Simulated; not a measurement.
# Ba2O6NaNi, LDA with spin-orbit coupling: a self-consistent calculation at fixed positions

Program: an electronic-structure code (development build), plane waves with its own PAW datasets. The cell is a known structure type with other elements put in, at an estimated volume. It was generated, and needn't be a real material.

## Input

Lengths are in Å, energies in eV and positions fractional. Keys for the starting density, mixing and convergence are left out.

```yaml
crystal:
  lattice:
    - [0.0, 4.109721, 4.109721]
    - [4.109721, 0.0, 4.109721]
    - [4.109721, 4.109721, 0.0]
  atoms:
    - { symbol: Ba, position: [0.25, 0.25, 0.25] }
    - { symbol: Ba, position: [0.75, 0.75, 0.75] }
    - { symbol: O, position: [0.7744, 0.2256, 0.2256] }
    - { symbol: O, position: [0.2256, 0.7744, 0.2256] }
    - { symbol: O, position: [0.2256, 0.7744, 0.7744] }
    - { symbol: O, position: [0.7744, 0.2256, 0.7744] }
    - { symbol: O, position: [0.2256, 0.2256, 0.7744] }
    - { symbol: O, position: [0.7744, 0.7744, 0.2256] }
    - { symbol: Na, position: [0.5, 0.5, 0.5] }
    - { symbol: Ni, position: [0.0, 0.0, 0.0] }
kpoints:
  mp_grid: { grid: [4, 4, 4], shift: [0.0, 0.0, 0.0] }
magnetization:
  noncollinear: true
  spin_orbit: true
scf:
  occupations: { method: fermi_dirac }
hamiltonian:
  pseudopotentials: { kind: paw_fr }
  xc: lda
basis:
  ecutwfc: 420
```

## Result

- Free energy: -22140.0084 eV per cell, -2214.0008 eV per atom (its zero depends on the PAW datasets)
- Energy extrapolated to zero smearing: -22139.7601 eV per cell
- Valence electrons: 83
- k-points at the start of the run: 8
- Spin: spinor wavefunctions, with every site's spin moment under 0.01 μB

Electrons near each atom are the smooth valence density's integral over a sphere (radii in Å: Ba 1.40, O 0.95, Na 1.40, Ni 1.38). The spheres may overlap, only waves up to 11 Å⁻¹ are summed, and the values aren't ionic charges.

| Atom | Electrons |
|---|---|
| Ba 1 | 7.34 |
| Ba 2 | 7.34 |
| O 3 | 5.49 |
| O 4 | 5.49 |
| O 5 | 5.49 |
| O 6 | 5.49 |
| O 7 | 5.49 |
| O 8 | 5.49 |
| Na 9 | 8.67 |
| Ni 10 | 19.28 |

Long-wave Fourier components of the smooth valence density, as its integral over the cell times exp(-iG·r), in electrons:

| h k l | d, Å | Re | Im |
|---|---|---|---|
| 0 0 1 | 4.745 | 12.8 | 0.00 |
| 0 1 0 | 4.745 | 12.8 | 0.00 |
| 1 0 0 | 4.745 | 12.8 | 0.00 |
| 1 1 1 | 4.745 | 12.8 | 0.00 |
| 0 1 1 | 4.110 | 22.5 | 0.00 |
| 1 0 1 | 4.110 | 22.5 | 0.00 |
| 1 1 0 | 4.110 | 22.5 | 0.00 |
| 0 1 -1 | 2.906 | 18.2 | 0.00 |
| 1 0 -1 | 2.906 | 18.2 | 0.00 |
| 1 1 2 | 2.906 | 18.2 | 0.00 |
| 1 2 1 | 2.906 | 18.2 | 0.00 |
| 1 -1 0 | 2.906 | 18.2 | 0.00 |
| 2 1 1 | 2.906 | 18.2 | 0.00 |
| 0 1 2 | 2.478 | 4.87 | 0.00 |

A later search on this cell and these settings reached a state 16 meV per atom lower, so the state above isn't the ground state.
